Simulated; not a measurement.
# Ge2Cd2I2Se4, r2SCAN: a self-consistent calculation at fixed positions

Program: an electronic-structure code (development build), plane waves with its own PAW datasets. The cell is a known structure type with other elements put in, at an estimated volume. It was generated, and needn't be a real material.

## Input

Lengths are in Å, energies in eV and positions fractional. Keys for the starting density, mixing and convergence are left out.

```yaml
crystal:
  lattice:
    - [0.0, 4.093094, 0.0]
    - [6.668365, -2.046547, 0.0]
    - [0.152856, 0.0, -9.951335]
  atoms:
    - { symbol: Ge, position: [0.28679, 0.57358, 0.31286] }
    - { symbol: Ge, position: [0.71321, 0.42642, 0.68714] }
    - { symbol: Cd, position: [0.0, 0.0, 0.5] }
    - { symbol: Cd, position: [0.0, 0.0, 0.0] }
    - { symbol: I, position: [0.36088, 0.72176, 0.9234] }
    - { symbol: I, position: [0.63912, 0.27824, 0.0766] }
    - { symbol: Se, position: [0.92128, 0.84256, 0.25835] }
    - { symbol: Se, position: [0.07872, 0.15744, 0.74165] }
    - { symbol: Se, position: [0.35803, 0.71606, 0.55798] }
    - { symbol: Se, position: [0.64197, 0.28394, 0.44202] }
kpoints:
  mp_grid: { grid: [5, 3, 2], shift: [0.5, 0.5, 0.0] }
magnetization:
  spin_polarized: false
scf:
  occupations: { method: fermi_dirac, width: 0.043 }
  lower_state_search: "off"
hamiltonian:
  pseudopotentials: { kind: paw }
  xc: r2scan
basis:
  ecutwfc: 500
```

## Result

- Free energy: -62113.3274 eV per cell, -6211.3327 eV per atom (its zero depends on the PAW datasets)
- Energy extrapolated to zero smearing: -62113.3039 eV per cell
- Valence electrons: 166
- k-points at the start of the run: 16
- Spin: not polarised

Electrons near each atom are the smooth valence density's integral over a sphere (radii in Å: Ge 1.40, Cd 1.40, I 1.40, Se 1.40). The spheres may overlap, only waves up to 11 Å⁻¹ are summed, and the values aren't ionic charges.

| Atom | Electrons |
|---|---|
| Ge 1 | 12.47 |
| Ge 2 | 12.47 |
| Cd 3 | 18.68 |
| Cd 4 | 18.68 |
| I 5 | 15.12 |
| I 6 | 15.12 |
| Se 7 | 14.93 |
| Se 8 | 14.93 |
| Se 9 | 14.94 |
| Se 10 | 14.94 |

Long-wave Fourier components of the smooth valence density, as its integral over the cell times exp(-iG·r), in electrons:

| h k l | d, Å | Re | Im |
|---|---|---|---|
| 0 0 1 | 9.951 | -12.1 | 0.00 |
| 0 1 0 | 6.668 | 18.2 | 0.00 |
| 0 1 1 | 5.579 | 19.3 | 0.00 |
| 0 1 -1 | 5.500 | -1.98 | 0.00 |
| 0 0 2 | 4.976 | 26.2 | 0.00 |
| 0 1 2 | 4.017 | 12.0 | 0.00 |
| 0 1 -2 | 3.959 | 37.2 | 0.00 |
| 1 0 0 | 3.913 | 16.6 | 0.00 |
| 1 -1 0 | 3.913 | 16.6 | 0.00 |
| 1 0 1 | 3.647 | 9.25 | 0.00 |
| 1 -1 -1 | 3.647 | 9.25 | 0.00 |
| 1 0 -1 | 3.636 | -6.01 | 0.00 |
| 1 -1 1 | 3.636 | -6.01 | 0.00 |
| 0 2 0 | 3.334 | -10.2 | 0.00 |

This state isn't known to be the ground state.
